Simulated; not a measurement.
# Sr2Te4Ni4, PBE: a self-consistent calculation at fixed positions

Program: an electronic-structure code (development build), plane waves with its own PAW datasets. The cell is a known structure type with other elements put in, at an estimated volume. It was generated, and needn't be a real material.

## Input

Lengths are in Å, energies in eV and positions fractional. Keys for the starting density, mixing and convergence are left out.

```yaml
crystal:
  lattice:
    - [3.998993, 0.0, 0.0]
    - [-1.999497, 3.463233, 0.0]
    - [0.0, 0.0, 16.018514]
  atoms:
    - { symbol: Sr, position: [0.3333, 0.6667, 0.25] }
    - { symbol: Sr, position: [0.6666, 0.3333, 0.75] }
    - { symbol: Te, position: [0.3333, 0.6667, 0.58729] }
    - { symbol: Te, position: [0.6666, 0.3333, 0.08729] }
    - { symbol: Te, position: [0.3333, 0.6667, 0.91271] }
    - { symbol: Te, position: [0.6667, 0.3334, 0.41271] }
    - { symbol: Ni, position: [0.0, 0.0, 0.1658] }
    - { symbol: Ni, position: [0.0, 0.0, 0.6658] }
    - { symbol: Ni, position: [0.0, 0.0, 0.3342] }
    - { symbol: Ni, position: [0.0, 0.0, 0.8342] }
kpoints:
  mp_grid: { grid: [5, 5, 2], shift: [0.0, 0.0, 0.5] }
magnetization:
  spin_polarized: false
scf:
  occupations: { method: cold, width: 0.0739 }
  lower_state_search: "off"
hamiltonian:
  pseudopotentials: { kind: paw }
  xc: pbe
basis:
  ecutwfc: 420
```

## Result

- Free energy: -58367.3263 eV per cell, -5836.7326 eV per atom (its zero depends on the PAW datasets)
- Energy extrapolated to zero smearing: -58367.3277 eV per cell
- Valence electrons: 156
- k-points at the start of the run: 25
- Spin: not polarised

Electrons near each atom are the smooth valence density's integral over a sphere (radii in Å: Sr 1.40, Te 1.40, Ni 1.38). The spheres may overlap, only waves up to 11 Å⁻¹ are summed, and the values aren't ionic charges.

| Atom | Electrons |
|---|---|
| Sr 1 | 8.40 |
| Sr 2 | 8.40 |
| Te 3 | 14.10 |
| Te 4 | 14.10 |
| Te 5 | 14.10 |
| Te 6 | 14.10 |
| Ni 7 | 17.69 |
| Ni 8 | 17.69 |
| Ni 9 | 17.69 |
| Ni 10 | 17.69 |

Long-wave Fourier components of the smooth valence density, as its integral over the cell times exp(-iG·r), in electrons:

| h k l | d, Å | Re | Im |
|---|---|---|---|
| 0 0 2 | 8.009 | -24.6 | 0.00 |
| 0 0 4 | 4.005 | -46.2 | 0.00 |
| 0 1 0 | 3.463 | 31.6 | 0.00 |
| 1 -1 0 | 3.463 | 31.6 | -0.01 |
| 1 0 0 | 3.463 | 31.6 | -0.01 |
| 0 1 1 | 3.385 | -9.45 | 0.00 |
| 0 1 -1 | 3.385 | 9.45 | -0.01 |
| 1 -1 1 | 3.385 | -9.45 | 0.00 |
| 1 -1 -1 | 3.385 | 9.45 | 0.00 |
| 1 0 1 | 3.385 | 9.45 | 0.00 |
| 1 0 -1 | 3.385 | -9.45 | 0.00 |
| 0 1 2 | 3.179 | -31.5 | 0.00 |
| 0 1 -2 | 3.179 | -31.5 | 0.01 |
| 1 -1 2 | 3.179 | -31.5 | 0.00 |

This state isn't known to be the ground state.
